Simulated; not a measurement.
# Ba4Ge2B2N2, PBE: a self-consistent calculation at fixed positions

Program: an electronic-structure code (development build), plane waves with its own PAW datasets. The cell is a known structure type with other elements put in, at an estimated volume. It was generated, and needn't be a real material.

## Input

Lengths are in Å, energies in eV and positions fractional. Keys for the starting density, mixing and convergence are left out.

```yaml
crystal:
  lattice:
    - [6.967248, 0.0, 0.0]
    - [0.0, 4.046367, 0.0]
    - [-2.895267, 0.0, 8.470862]
  atoms:
    - { symbol: Ba, position: [0.7962, 0.25, 0.0384] }
    - { symbol: Ba, position: [0.2038, 0.75, 0.9616] }
    - { symbol: Ba, position: [0.8108, 0.25, 0.6173] }
    - { symbol: Ba, position: [0.1892, 0.75, 0.3827] }
    - { symbol: Ge, position: [0.3403, 0.25, 0.7034] }
    - { symbol: Ge, position: [0.6597, 0.75, 0.2966] }
    - { symbol: B, position: [0.4609, 0.25, 0.2464] }
    - { symbol: B, position: [0.5391, 0.75, 0.7536] }
    - { symbol: "N", position: [0.185, 0.25, 0.174] }
    - { symbol: "N", position: [0.815, 0.75, 0.826] }
kpoints:
  mp_grid: { grid: [3, 5, 2], shift: [0.5, 0.5, 0.5] }
magnetization:
  spin_polarized: false
scf:
  occupations: { method: fermi_dirac, width: 0.0656 }
  lower_state_search: "off"
hamiltonian:
  pseudopotentials: { kind: paw }
  xc: pbe
basis:
  ecutwfc: 420
```

## Result

- Free energy: -33470.8515 eV per cell, -3347.0851 eV per atom (its zero depends on the PAW datasets)
- Energy extrapolated to zero smearing: -33470.8492 eV per cell
- Valence electrons: 84
- k-points at the start of the run: 9
- Spin: not polarised

Electrons near each atom are the smooth valence density's integral over a sphere (radii in Å: Ba 1.40, Ge 1.40, B 1.15, N 1.02). The spheres may overlap, only waves up to 11 Å⁻¹ are summed, and the values aren't ionic charges.

| Atom | Electrons |
|---|---|
| Ba 1 | 7.45 |
| Ba 2 | 7.45 |
| Ba 3 | 7.41 |
| Ba 4 | 7.41 |
| Ge 5 | 12.87 |
| Ge 6 | 12.87 |
| B 7 | 2.42 |
| B 8 | 2.42 |
| N 9 | 4.71 |
| N 10 | 4.71 |

Long-wave Fourier components of the smooth valence density, as its integral over the cell times exp(-iG·r), in electrons:

| h k l | d, Å | Re | Im |
|---|---|---|---|
| 0 0 1 | 8.471 | 0.88 | 0.00 |
| 1 0 0 | 6.593 | -4.95 | 0.00 |
| 1 0 -1 | 6.279 | -0.07 | 0.00 |
| 1 0 1 | 4.540 | 11.4 | 0.00 |
| 1 0 -2 | 4.241 | 17.2 | 0.00 |
| 0 0 2 | 4.235 | -17.0 | 0.00 |
| 0 1 1 | 3.651 | 14.2 | 0.00 |
| 0 1 -1 | 3.651 | -14.2 | 0.00 |
| 2 0 -1 | 3.475 | 22.7 | 0.00 |
| 1 1 0 | 3.449 | -9.21 | 0.00 |
| 1 -1 0 | 3.449 | 9.21 | 0.00 |
| 1 1 -1 | 3.401 | 12.8 | 0.00 |
| 1 -1 -1 | 3.401 | -12.8 | 0.00 |
| 2 0 0 | 3.296 | -23.8 | 0.00 |

This state isn't known to be the ground state.
